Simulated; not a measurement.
# Eu2V2O8, r2SCAN: a self-consistent calculation at fixed positions

Program: an electronic-structure code (development build), plane waves with its own PAW datasets. The cell is a known structure type with other elements put in, at an estimated volume. It was generated, and needn't be a real material.

## Input

Lengths are in Å, energies in eV and positions fractional. Keys for the starting density, mixing and convergence are left out.

```yaml
crystal:
  lattice:
    - [-3.662959, 3.662959, 3.210097]
    - [3.662959, -3.662959, 3.210097]
    - [3.662959, 3.662959, -3.210097]
  atoms:
    - { symbol: Eu, position: [0.0, 0.0, 0.0] }
    - { symbol: Eu, position: [0.75, 0.25, 0.5] }
    - { symbol: V, position: [0.5, 0.5, 0.0] }
    - { symbol: V, position: [0.25, 0.75, 0.5] }
    - { symbol: O, position: [0.514, 0.332, 0.182] }
    - { symbol: O, position: [0.082, 0.4, 0.318] }
    - { symbol: O, position: [0.15, 0.332, 0.818] }
    - { symbol: O, position: [0.082, 0.764, 0.682] }
    - { symbol: O, position: [0.236, 0.918, 0.318] }
    - { symbol: O, position: [0.668, 0.486, 0.818] }
    - { symbol: O, position: [0.6, 0.918, 0.682] }
    - { symbol: O, position: [0.668, 0.85, 0.182] }
kpoints:
  mp_grid: { grid: [4, 4, 4], shift: [0.0, 0.0, 0.0] }
magnetization:
  spin_polarized: false
scf:
  occupations: { method: fermi_dirac }
  lower_state_search: standard
hamiltonian:
  pseudopotentials: { kind: paw }
  xc: r2scan
basis:
  ecutwfc: 500
```

## Result

- Free energy: -27945.6746 eV per cell, -2328.8062 eV per atom (its zero depends on the PAW datasets)
- Energy extrapolated to zero smearing: -27945.6724 eV per cell
- Valence electrons: 108
- k-points at the start of the run: 36 (the crystal's symmetry wasn't imposed)
- Spin: not polarised

Electrons near each atom are the smooth valence density's integral over a sphere (radii in Å: Eu 1.40, V 1.40, O 0.95). The spheres may overlap, only waves up to 11 Å⁻¹ are summed, and the values aren't ionic charges.

| Atom | Electrons |
|---|---|
| Eu 1 | 14.56 |
| Eu 2 | 14.56 |
| V 3 | 14.75 |
| V 4 | 14.75 |
| O 5 | 5.75 |
| O 6 | 5.75 |
| O 7 | 5.75 |
| O 8 | 5.75 |
| O 9 | 5.75 |
| O 10 | 5.75 |
| O 11 | 5.75 |
| O 12 | 5.75 |

Long-wave Fourier components of the smooth valence density, as its integral over the cell times exp(-iG·r), in electrons:

| h k l | d, Å | Re | Im |
|---|---|---|---|
| 0 1 0 | 4.828 | 0.47 | -0.48 |
| 0 1 -1 | 4.828 | 0.47 | 0.48 |
| 1 0 0 | 4.828 | 0.48 | 0.47 |
| 1 0 -1 | 4.828 | 0.48 | -0.47 |
| 1 -1 1 | 3.663 | 47.3 | -0.01 |
| 1 -1 -1 | 3.663 | 47.3 | 0.01 |
| 0 1 1 | 2.918 | -5.89 | -5.89 |
| 0 1 -2 | 2.918 | -5.89 | 5.89 |
| 1 0 1 | 2.918 | -5.89 | 5.89 |
| 1 0 -2 | 2.918 | -5.89 | -5.89 |
| 1 -2 0 | 2.918 | -5.89 | 5.89 |
| 1 -2 1 | 2.918 | -5.89 | -5.89 |
| 2 -1 0 | 2.918 | -5.89 | 5.89 |
| 2 -1 -1 | 2.918 | -5.89 | -5.89 |

This state isn't known to be the ground state.
